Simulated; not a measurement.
# Zn2W2O8, RPBE: a self-consistent calculation at fixed positions

Program: an electronic-structure code (development build), plane waves with its own PAW datasets. The cell is a known structure type with other elements put in, at an estimated volume. It was generated, and needn't be a real material.

## Input

Lengths are in Å, energies in eV and positions fractional. Keys for the starting density, mixing and convergence are left out.

```yaml
crystal:
  lattice:
    - [4.60656797, 0.0, 0.0]
    - [0.0, 5.57477061, 0.0]
    - [-0.07026572, 0.0, 4.85031599]
  atoms:
    - { symbol: Zn, position: [0.5, 0.6742, 0.25] }
    - { symbol: Zn, position: [0.5, 0.3258, 0.75] }
    - { symbol: W, position: [0.0, 0.1819, 0.25] }
    - { symbol: W, position: [0.0, 0.8181, 0.75] }
    - { symbol: O, position: [0.216, 0.107, 0.937] }
    - { symbol: O, position: [0.784, 0.107, 0.563] }
    - { symbol: O, position: [0.784, 0.893, 0.063] }
    - { symbol: O, position: [0.216, 0.893, 0.437] }
    - { symbol: O, position: [0.256, 0.3766, 0.397] }
    - { symbol: O, position: [0.744, 0.3766, 0.103] }
    - { symbol: O, position: [0.744, 0.6234, 0.603] }
    - { symbol: O, position: [0.256, 0.6234, 0.897] }
kpoints:
  mp_grid: { grid: [4, 3, 4], shift: [0.0, 0.0, 0.0] }
magnetization:
  spin_polarized: false
scf:
  occupations: { method: tetrahedron }
  lower_state_search: "off"
hamiltonian:
  pseudopotentials: { kind: paw }
  xc: rpbe
basis:
  ecutwfc: 420
```

## Result

- Free energy: -31999.6278 eV per cell, -2666.6356 eV per atom (its zero depends on the PAW datasets)
- Valence electrons: 100
- k-points at the start of the run: 20
- Spin: not polarised

Electrons near each atom are the smooth valence density's integral over a sphere (radii in Å: Zn 1.40, W 1.40, O 0.95). The spheres may overlap, only waves up to 11 Å⁻¹ are summed, and the values aren't ionic charges.

| Atom | Electrons |
|---|---|
| Zn 1 | 11.67 |
| Zn 2 | 11.67 |
| W 3 | 14.12 |
| W 4 | 14.12 |
| O 5 | 5.87 |
| O 6 | 5.87 |
| O 7 | 5.87 |
| O 8 | 5.87 |
| O 9 | 5.88 |
| O 10 | 5.88 |
| O 11 | 5.88 |
| O 12 | 5.88 |

Long-wave Fourier components of the smooth valence density, as its integral over the cell times exp(-iG·r), in electrons:

| h k l | d, Å | Re | Im |
|---|---|---|---|
| 0 1 0 | 5.575 | 1.13 | 0.00 |
| 1 0 0 | 4.606 | 3.93 | 0.00 |
| 0 1 1 | 3.659 | -2.92 | 0.00 |
| 0 1 -1 | 3.659 | 2.92 | 0.00 |
| 1 1 0 | 3.551 | 19.0 | 0.00 |
| 1 -1 0 | 3.551 | 19.0 | 0.00 |
| 1 1 -1 | 2.881 | 25.7 | 0.00 |
| 1 -1 -1 | 2.881 | -25.7 | 0.00 |
| 1 1 1 | 2.850 | -25.7 | 0.00 |
| 1 -1 1 | 2.850 | 25.7 | 0.00 |
| 0 2 0 | 2.787 | -13.9 | 0.00 |
| 0 0 2 | 2.425 | -10.9 | 0.00 |
| 0 2 1 | 2.417 | -5.46 | 0.00 |
| 0 2 -1 | 2.417 | 5.46 | 0.00 |

This state isn't known to be the ground state.
